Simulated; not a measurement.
# Ga2P6, PBE with spin-orbit coupling: a self-consistent calculation at fixed positions

Program: an electronic-structure code (development build), plane waves with its own PAW datasets. The cell is a known structure type with other elements put in, then strained and with its atoms displaced. It was generated, and needn't be a real material.

## Input

Lengths are in Å, energies in eV and positions fractional. Keys for the starting density, mixing and convergence are left out.

```yaml
crystal:
  lattice:
    - [5.034734, -0.017189, -0.013362]
    - [-0.017189, 5.063681, 0.0072]
    - [-0.013362, 0.0072, 5.064106]
  atoms:
    - { symbol: Ga, position: [0.985399, 0.027786, 0.006493] }
    - { symbol: Ga, position: [0.507282, 0.503978, 0.528865] }
    - { symbol: P, position: [0.001961, 0.496375, 0.273355] }
    - { symbol: P, position: [0.01656, 0.499022, 0.734855] }
    - { symbol: P, position: [0.273146, 0.987813, 0.519682] }
    - { symbol: P, position: [0.760319, 0.99869, 0.49194] }
    - { symbol: P, position: [0.497758, 0.767418, 0.990347] }
    - { symbol: P, position: [0.509281, 0.254722, 0.998603] }
kpoints:
  mp_grid: { grid: [4, 4, 4], shift: [0.5, 0.0, 0.0] }
magnetization:
  noncollinear: true
  spin_orbit: true
scf:
  occupations: { method: fermi_dirac }
hamiltonian:
  pseudopotentials: { kind: paw_fr }
  xc: pbe
basis:
  ecutwfc: 420
```

## Result

- Free energy: -12095.1497 eV per cell, -1511.8937 eV per atom (its zero depends on the PAW datasets)
- Energy extrapolated to zero smearing: -12095.0861 eV per cell
- Valence electrons: 56
- k-points at the start of the run: 32
- Spin: spinor wavefunctions, with every site's spin moment under 0.01 μB

Electrons near each atom are the smooth valence density's integral over a sphere (radii in Å: Ga 1.40, P 1.39). The spheres may overlap, only waves up to 11 Å⁻¹ are summed, and the values aren't ionic charges.

| Atom | Electrons |
|---|---|
| Ga 1 | 11.94 |
| Ga 2 | 11.99 |
| P 3 | 4.27 |
| P 4 | 4.34 |
| P 5 | 4.26 |
| P 6 | 4.28 |
| P 7 | 4.26 |
| P 8 | 4.29 |

Long-wave Fourier components of the smooth valence density, as its integral over the cell times exp(-iG·r), in electrons:

| h k l | d, Å | Re | Im |
|---|---|---|---|
| 0 0 1 | 5.064 | -0.58 | 2.07 |
| 0 1 0 | 5.064 | 0.06 | -1.49 |
| 1 0 0 | 5.035 | -0.32 | 1.31 |
| 0 1 1 | 3.586 | 15.2 | -4.18 |
| 1 -1 0 | 3.582 | 13.9 | 2.77 |
| 1 0 -1 | 3.580 | 13.8 | 2.95 |
| 0 1 -1 | 3.576 | 15.8 | -0.15 |
| 1 0 1 | 3.561 | 14.9 | -1.83 |
| 1 1 0 | 3.558 | 14.9 | -1.29 |
| 1 -1 -1 | 2.933 | 0.02 | 1.24 |
| 1 -1 1 | 2.917 | 0.42 | 3.61 |
| 1 1 -1 | 2.914 | 0.26 | -1.34 |
| 1 1 1 | 2.909 | 0.81 | 1.07 |
| 0 0 2 | 2.532 | 17.9 | -3.47 |

This state isn't known to be the ground state.
